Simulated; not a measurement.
# TiSiCo2, a composed functional: a self-consistent calculation at fixed positions

Program: an electronic-structure code (development build), plane waves with its own PAW datasets. The cell is a known structure type with other elements put in, then strained and with its atoms displaced. It was generated, and needn't be a real material.

## Input

Lengths are in Å, energies in eV and positions fractional. Keys for the starting density, mixing and convergence are left out.

```yaml
crystal:
  lattice:
    - [-0.009023, 3.001804, 2.857098]
    - [2.836629, 0.043966, 2.804109]
    - [2.894268, 3.006454, -0.013673]
  atoms:
    - { symbol: Ti, position: [0.500373, 0.50407, 0.521123] }
    - { symbol: Si, position: [0.953251, 0.005464, 0.0188] }
    - { symbol: Co, position: [0.273982, 0.238851, 0.270362] }
    - { symbol: Co, position: [0.749146, 0.762336, 0.73696] }
kpoints:
  mp_grid: { grid: [5, 6, 5], shift: [0.0, 0.5, 0.0] }
magnetization:
  spin_polarized: false
scf:
  occupations: { method: fermi_dirac }
  lower_state_search: "off"
hamiltonian:
  pseudopotentials: { kind: paw }
  xc: { exchange: { pbe: 0.61, rpw86: 0.39 }, correlation: pbe }
basis:
  ecutwfc: 420
```

## Result

- Free energy: -13423.3356 eV per cell, -3355.8339 eV per atom (its zero depends on the PAW datasets)
- Energy extrapolated to zero smearing: -13423.2655 eV per cell
- Valence electrons: 50
- k-points at the start of the run: 75
- Spin: not polarised

Electrons near each atom are the smooth valence density's integral over a sphere (radii in Å: Ti 1.40, Si 1.40, Co 1.39). The spheres may overlap, only waves up to 11 Å⁻¹ are summed, and the values aren't ionic charges.

| Atom | Electrons |
|---|---|
| Ti 1 | 11.34 |
| Si 2 | 3.75 |
| Co 3 | 17.07 |
| Co 4 | 17.05 |

Long-wave Fourier components of the smooth valence density, as the integral over the cell of the density times exp(-iG·r), in electrons:

| h k l | d, Å | Re | Im |
|---|---|---|---|
| 0 0 1 | 3.372 | -9.29 | 0.95 |
| 1 0 0 | 3.366 | -8.69 | 0.61 |
| 1 1 1 | 3.348 | -3.51 | 1.20 |
| 0 1 0 | 3.283 | -4.50 | 0.15 |
| 1 0 1 | 2.982 | -16.4 | 1.60 |
| 0 1 1 | 2.869 | -16.8 | -0.63 |
| 1 1 0 | 2.837 | -16.6 | 1.95 |
| 1 1 2 | 2.085 | 24.1 | -3.81 |
| 2 1 1 | 2.070 | 24.0 | -4.09 |
| 1 -1 0 | 2.050 | 24.2 | -1.20 |
| 1 0 -1 | 2.041 | 24.4 | -0.32 |
| 0 1 -1 | 2.041 | 24.0 | 0.90 |
| 1 2 1 | 1.994 | 23.6 | -2.83 |
| 2 1 2 | 1.794 | -8.95 | 2.15 |

This state isn't known to be the ground state. Spin polarisation was switched off, and a magnetic state may lie much lower.
